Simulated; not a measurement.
# ZnBe2Se4, a composed functional: a self-consistent calculation at fixed positions

Program: an electronic-structure code (development build), plane waves with its own PAW datasets. The cell is a known structure type with other elements put in, then strained and with its atoms displaced. It was generated, and needn't be a real material.

## Input

Lengths are in Å, energies in eV and positions fractional. Keys for the starting density, mixing and convergence are left out.

```yaml
crystal:
  lattice:
    - [-0.046146, 5.182585, -0.033548]
    - [5.500473, -0.046146, -0.009328]
    - [2.736402, 2.601444, -5.336135]
  atoms:
    - { symbol: Zn, position: [0.009859, 0.00993, 0.978285] }
    - { symbol: Be, position: [0.754203, 0.254828, 0.483945] }
    - { symbol: Se, position: [0.363304, 0.386921, 0.725655] }
    - { symbol: Se, position: [0.604571, 0.122791, 0.250116] }
    - { symbol: Se, position: [0.889552, 0.870266, 0.729809] }
    - { symbol: Se, position: [0.138847, 0.642454, 0.242261] }
    - { symbol: Be, position: [0.453981, 0.488282, 0.034581] }
kpoints:
  mp_grid: { grid: [4, 4, 4], shift: [0.0, 0.5, 0.0] }
magnetization:
  spin_polarized: false
scf:
  occupations: { method: fermi_dirac, width: 0.0473 }
  lower_state_search: "off"
hamiltonian:
  pseudopotentials: { kind: paw }
  xc:
    exchange: { pbe: { weight: 1.0, kappa: 0.47, mu: 0.1651 } }
    correlation: lyp
basis:
  ecutwfc: 420
```

## Result

- Free energy: -25216.9220 eV per cell, -3602.4174 eV per atom (its zero depends on the PAW datasets)
- Energy extrapolated to zero smearing: -25216.8995 eV per cell
- Valence electrons: 80
- k-points at the start of the run: 32
- Spin: not polarised

Electrons near each atom are the smooth valence density's integral over a sphere (radii in Å: Zn 1.40, Be 1.31, Se 1.40). The spheres may overlap, only waves up to 11 Å⁻¹ are summed, and the values aren't ionic charges.

| Atom | Electrons |
|---|---|
| Zn 1 | 11.69 |
| Be 2 | 1.76 |
| Se 3 | 15.04 |
| Se 4 | 15.00 |
| Se 5 | 14.96 |
| Se 6 | 15.09 |
| Be 7 | 1.87 |

Long-wave Fourier components of the smooth valence density, as its integral over the cell times exp(-iG·r), in electrons:

| h k l | d, Å | Re | Im |
|---|---|---|---|
| 0 0 1 | 5.314 | 7.10 | 0.78 |
| 0 1 1 | 4.892 | 8.98 | 0.53 |
| 0 1 0 | 4.878 | 9.23 | 0.28 |
| 1 0 1 | 4.681 | 8.95 | 3.10 |
| 1 0 0 | 4.634 | 8.56 | -3.50 |
| 1 -1 0 | 3.804 | 9.14 | -1.18 |
| 1 1 1 | 3.739 | 9.20 | -2.55 |
| 1 -1 1 | 3.104 | 4.18 | 45.1 |
| 1 -1 -1 | 3.083 | 7.70 | -44.9 |
| 1 1 2 | 3.075 | 15.4 | -42.0 |
| 1 1 0 | 3.042 | 10.7 | 42.7 |
| 0 1 2 | 2.983 | 8.15 | 1.06 |
| 0 1 -1 | 2.974 | 7.69 | 0.85 |
| 1 0 2 | 2.942 | 6.37 | 4.38 |

This state isn't known to be the ground state.
